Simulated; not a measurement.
# Fe4Ce2, PBE: a self-consistent calculation at fixed positions

Program: an electronic-structure code (development build), plane waves with its own PAW datasets. The cell matches entry 1540986 of the Crystallography Open Database, at 1.025 times its volume per atom.

## Input

Lengths are in Å, energies in eV and positions fractional. Keys for the starting density, mixing and convergence are left out.

```yaml
crystal:
  lattice:
    - [0.0, 3.690015, 3.690015]
    - [3.690015, 0.0, 3.690015]
    - [3.690015, 3.690015, 0.0]
  atoms:
    - { symbol: Fe, position: [0.625, 0.625, 0.625] }
    - { symbol: Fe, position: [0.125, 0.625, 0.625] }
    - { symbol: Fe, position: [0.625, 0.625, 0.125] }
    - { symbol: Fe, position: [0.625, 0.125, 0.625] }
    - { symbol: Ce, position: [0.0, 0.0, 0.0] }
    - { symbol: Ce, position: [0.25, 0.25, 0.25] }
kpoints:
  mp_grid: { grid: [4, 4, 4], shift: [0.0, 0.0, 0.0] }
magnetization:
  spin_polarized: false
scf:
  occupations: { method: fermi_dirac }
  lower_state_search: "off"
hamiltonian:
  pseudopotentials: { kind: paw }
  xc: pbe
basis:
  ecutwfc: 420
```

## Result

- Free energy: -31072.7307 eV per cell, -5178.7884 eV per atom (its zero depends on the PAW datasets)
- Energy extrapolated to zero smearing: -31072.4961 eV per cell
- Valence electrons: 88
- k-points at the start of the run: 8
- Spin: not polarised

Electrons near each atom are the smooth valence density's integral over a sphere (radii in Å: Fe 1.40, Ce 1.40). The spheres may overlap, only waves up to 11 Å⁻¹ are summed, and the values aren't ionic charges.

| Atom | Electrons |
|---|---|
| Fe 1 | 15.71 |
| Fe 2 | 15.71 |
| Fe 3 | 15.71 |
| Fe 4 | 15.71 |
| Ce 5 | 9.54 |
| Ce 6 | 9.54 |

Long-wave Fourier components of the smooth valence density, as its integral over the cell times exp(-iG·r), in electrons:

| h k l | d, Å | Re | Im |
|---|---|---|---|
| 0 0 1 | 4.261 | -11.7 | 11.7 |
| 0 1 0 | 4.261 | -11.7 | 11.7 |
| 1 0 0 | 4.261 | -11.7 | 11.7 |
| 1 1 1 | 4.261 | -11.7 | -11.7 |
| 0 1 -1 | 2.609 | 6.81 | 0.00 |
| 1 0 -1 | 2.609 | 6.81 | 0.00 |
| 1 1 2 | 2.609 | 6.81 | 0.00 |
| 1 2 1 | 2.609 | 6.81 | 0.00 |
| 1 -1 0 | 2.609 | 6.81 | 0.00 |
| 2 1 1 | 2.609 | 6.81 | 0.00 |
| 0 1 2 | 2.225 | 15.3 | 15.3 |
| 0 2 1 | 2.225 | 15.3 | 15.3 |
| 1 0 2 | 2.225 | 15.3 | 15.3 |
| 1 1 -1 | 2.225 | 15.3 | -15.3 |

This state isn't known to be the ground state.
